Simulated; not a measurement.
# S, r2SCAN: a self-consistent calculation at fixed positions

Program: an electronic-structure code (development build), plane waves with its own PAW datasets. The system is an isolated atom, molecule or cluster in a periodic box.

## Input

Lengths are in Å, energies in eV and positions fractional. Keys for the starting density, mixing and convergence are left out.

```yaml
crystal:
  lattice:
    - [11.468069, 0.0, 0.0]
    - [0.0, 8.806285, 0.0]
    - [0.0, 0.0, 10.251947]
  atoms:
    - { symbol: S, position: [0.719027, 0.765438, 0.255243] }
kpoints:
  mp_grid: { grid: [1, 1, 1], shift: [0.0, 0.0, 0.0] }
magnetization:
  spin_polarized: false
scf:
  occupations: { method: fermi_dirac }
  lower_state_search: "off"
hamiltonian:
  pseudopotentials: { kind: paw }
  xc: r2scan
basis:
  ecutwfc: 500
```

## Result

- Free energy: -901.7070 eV per cell, -901.7070 eV per atom (its zero depends on the PAW datasets)
- Energy extrapolated to zero smearing: -901.5161 eV per cell
- Valence electrons: 6
- k-points at the start of the run: 1
- Spin: not polarised

Electrons near each atom are the smooth valence density's integral over a sphere (radii in Å: S 1.32). The spheres may overlap, only waves up to 11 Å⁻¹ are summed, and the values aren't ionic charges.

| Atom | Electrons |
|---|---|
| S 1 | 4.69 |

Long-wave Fourier components of the smooth valence density, as its integral over the cell times exp(-iG·r), in electrons:

| h k l | d, Å | Re | Im |
|---|---|---|---|
| 1 0 0 | 11.468 | -1.09 | 5.53 |
| 0 0 1 | 10.252 | -0.18 | -5.54 |
| 0 1 0 | 8.806 | 0.52 | 5.37 |
| 1 0 1 | 7.643 | 5.14 | 0.84 |
| 1 0 -1 | 7.643 | -5.07 | -1.17 |
| 1 1 0 | 6.985 | -5.04 | -0.49 |
| 1 -1 0 | 6.985 | 4.85 | 1.46 |
| 0 1 1 | 6.680 | 4.95 | -0.65 |
| 0 1 -1 | 6.680 | -4.98 | 0.32 |
| 1 1 1 | 5.772 | -0.30 | 4.68 |
| 1 1 -1 | 5.772 | 0.61 | -4.65 |
| 1 -1 1 | 5.772 | 1.20 | -4.53 |
| 1 -1 -1 | 5.772 | -1.50 | 4.45 |
| 2 0 0 | 5.734 | -4.32 | -1.77 |

This state isn't known to be the ground state.
